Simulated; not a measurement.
# Si4Cu4Tb3, LDA +U: a self-consistent calculation at fixed positions

Program: an electronic-structure code (development build), plane waves with its own PAW datasets. The cell matches entry 1532699 of the Crystallography Open Database, at 0.980 times its volume per atom.

## Input

Lengths are in Å, energies in eV and positions fractional. Keys for the starting density, mixing and convergence are left out.

```yaml
crystal:
  lattice:
    - [0.0, 0.0, 4.09341]
    - [0.0, -6.480322, 0.0]
    - [6.794206, 3.240161, -2.046705]
  atoms:
    - { symbol: Si, position: [0.215, 0.715, 0.43] }
    - { symbol: Si, position: [0.785, 0.285, 0.57] }
    - { symbol: Cu, position: [0.331, 0.147, 0.662] }
    - { symbol: Cu, position: [0.669, 0.853, 0.338] }
    - { symbol: Cu, position: [0.331, 0.515, 0.662] }
    - { symbol: Cu, position: [0.669, 0.485, 0.338] }
    - { symbol: Si, position: [0.5, 0.838, 0.0] }
    - { symbol: Si, position: [0.5, 0.162, 0.0] }
    - { symbol: Tb, position: [0.123, 0.123, 0.246] }
    - { symbol: Tb, position: [0.877, 0.877, 0.754] }
    - { symbol: Tb, position: [0.0, 0.5, 0.0] }
kpoints:
  mp_grid: { grid: [5, 3, 3], shift: [0.5, 0.0, 0.5] }
magnetization:
  spin_polarized: false
scf:
  occupations: { method: fermi_dirac }
hamiltonian:
  pseudopotentials: { kind: paw }
  xc: lda
  hubbard:
    projectors: all-electron-ortho-atomic
    sites:
      - { species: Cu, l: d, u_eff: 2.34 }
      - { species: Tb, l: f, u_eff: 4.13 }
basis:
  ecutwfc: 420
```

## Result

- Free energy: -57842.2275 eV per cell, -5258.3843 eV per atom (its zero depends on the PAW datasets)
- Energy extrapolated to zero smearing: -57842.0738 eV per cell
- Valence electrons: 149
- k-points at the start of the run: 23 (the crystal's symmetry wasn't imposed)
- Spin: not polarised

Electrons near each atom are the smooth valence density's integral over a sphere (radii in Å: Si 1.40, Cu 1.40, Tb 1.40). The spheres may overlap, only waves up to 11 Å⁻¹ are summed, and the values aren't ionic charges.

| Atom | Electrons |
|---|---|
| Si 1 | 3.50 |
| Si 2 | 3.50 |
| Cu 3 | 18.85 |
| Cu 4 | 18.85 |
| Cu 5 | 18.85 |
| Cu 6 | 18.85 |
| Si 7 | 3.86 |
| Si 8 | 3.86 |
| Tb 9 | 17.00 |
| Tb 10 | 17.00 |
| Tb 11 | 16.86 |

Eigenvalues of the Hubbard occupation matrices (for one spin):

- Cu 3 3d: 0.97 0.97 0.97 0.98 0.98
- Cu 4 3d: 0.96 0.97 0.97 0.98 0.98
- Cu 5 3d: 0.96 0.97 0.97 0.98 0.98
- Cu 6 3d: 0.97 0.97 0.97 0.98 0.98
- Tb 9 4f: 0.05 0.06 0.07 0.99 0.99 1.00 1.00
- Tb 10 4f: 0.05 0.06 0.07 0.99 0.99 1.00 1.00
- Tb 11 4f: 0.02 0.02 0.16 1.00 1.00 1.00 1.00

Long-wave Fourier components of the smooth valence density, as its integral over the cell times exp(-iG·r), in electrons:

| h k l | d, Å | Re | Im |
|---|---|---|---|
| 0 0 1 | 6.794 | -19.3 | 0.00 |
| 0 1 0 | 5.849 | -4.90 | 0.00 |
| 0 1 -1 | 5.849 | -4.91 | 0.00 |
| 1 0 0 | 3.919 | -0.92 | 0.00 |
| 1 0 -1 | 3.919 | -0.92 | 0.00 |
| 0 1 1 | 3.712 | -1.93 | 0.00 |
| 0 1 -2 | 3.712 | -1.93 | 0.00 |
| 1 1 -1 | 3.461 | 32.9 | -0.01 |
| 1 -1 0 | 3.461 | 32.9 | 0.01 |
| 0 0 2 | 3.397 | -35.3 | 0.00 |
| 0 2 -1 | 3.240 | -2.45 | -0.01 |
| 1 1 0 | 3.084 | -22.9 | -0.01 |
| 1 1 -2 | 3.084 | -22.9 | -0.01 |
| 1 -1 1 | 3.084 | -22.9 | 0.01 |

This state isn't known to be the ground state.
